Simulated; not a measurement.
# F6FeNb, r2SCAN: a self-consistent calculation at fixed positions

Program: an electronic-structure code (development build), plane waves with its own PAW datasets. The cell is strained, with displaced atoms. It was generated, and needn't be a real material.

## Input

Lengths are in Å, energies in eV and positions fractional. Keys for the starting density, mixing and convergence are left out.

```yaml
crystal:
  lattice:
    - [5.48077, 0.07697, -0.035439]
    - [-2.673727, 4.856205, -0.022143]
    - [-2.748835, 1.553243, 4.669517]
  atoms:
    - { symbol: F, position: [0.330051, 0.249331, 0.246167] }
    - { symbol: F, position: [0.739522, 0.834977, 0.253875] }
    - { symbol: F, position: [0.175304, 0.638657, 0.284494] }
    - { symbol: F, position: [0.63221, 0.728346, 0.732608] }
    - { symbol: F, position: [0.285735, 0.183585, 0.752363] }
    - { symbol: F, position: [0.827608, 0.355074, 0.745023] }
    - { symbol: Fe, position: [0.996595, 0.995424, 0.00031] }
    - { symbol: Nb, position: [0.489933, 0.507364, 0.488091] }
kpoints:
  mp_grid: { grid: [4, 4, 4], shift: [0.0, 0.5, 0.0] }
magnetization:
  spin_polarized: true
scf:
  occupations: { method: gaussian, width: 0.0775 }
hamiltonian:
  pseudopotentials: { kind: paw }
  xc: r2scan
basis:
  ecutwfc: 500
```

## Result

- Free energy: -13913.4537 eV per cell, -1739.1817 eV per atom (its zero depends on the PAW datasets)
- Energy extrapolated to zero smearing: -13913.4537 eV per cell
- Valence electrons: 71
- k-points at the start of the run: 32
- Spin: collinear
- Total spin moment of the cell: about 3.0 μB

Electrons near each atom are the smooth valence density's integral over a sphere (radii in Å: F 0.96, Fe 1.40, Nb 1.40). The spheres may overlap, only waves up to 11 Å⁻¹ are summed, and the values aren't ionic charges. The spin moments are the program's own, from other spheres that don't overlap.

| Atom | Electrons | Spin moment, μB |
|---|---|---|
| F 1 | 6.76 | 0.02 |
| F 2 | 6.76 | 0.01 |
| F 3 | 6.83 | 0.03 |
| F 4 | 6.79 | -0.01 |
| F 5 | 6.76 | 0.00 |
| F 6 | 6.76 | 0.03 |
| Fe 7 | 15.00 | 3.41 |
| Nb 8 | 12.08 | -0.37 |

Long-wave Fourier components of the smooth valence density, as its integral over the cell times exp(-iG·r), in electrons:

| h k l | d, Å | Re | Im |
|---|---|---|---|
| 0 0 1 | 4.664 | 1.97 | -0.55 |
| 0 1 0 | 4.642 | 1.17 | 0.17 |
| 1 0 0 | 4.545 | 0.81 | -1.06 |
| 1 -1 -1 | 4.481 | 1.98 | -0.48 |
| 1 0 -1 | 4.016 | 29.3 | 2.30 |
| 0 1 1 | 3.979 | 30.1 | -2.77 |
| 1 -1 0 | 3.910 | 29.3 | 1.45 |
| 0 1 -1 | 2.868 | 11.0 | -0.85 |
| 1 1 0 | 2.837 | 3.43 | 0.53 |
| 1 -1 -2 | 2.816 | 9.41 | 2.03 |
| 1 0 1 | 2.809 | 9.43 | -0.47 |
| 1 -2 -1 | 2.769 | 4.53 | 0.90 |
| 2 -1 -1 | 2.739 | 4.14 | 1.31 |
| 1 1 -1 | 2.447 | -13.1 | -0.46 |

This state isn't known to be the ground state.
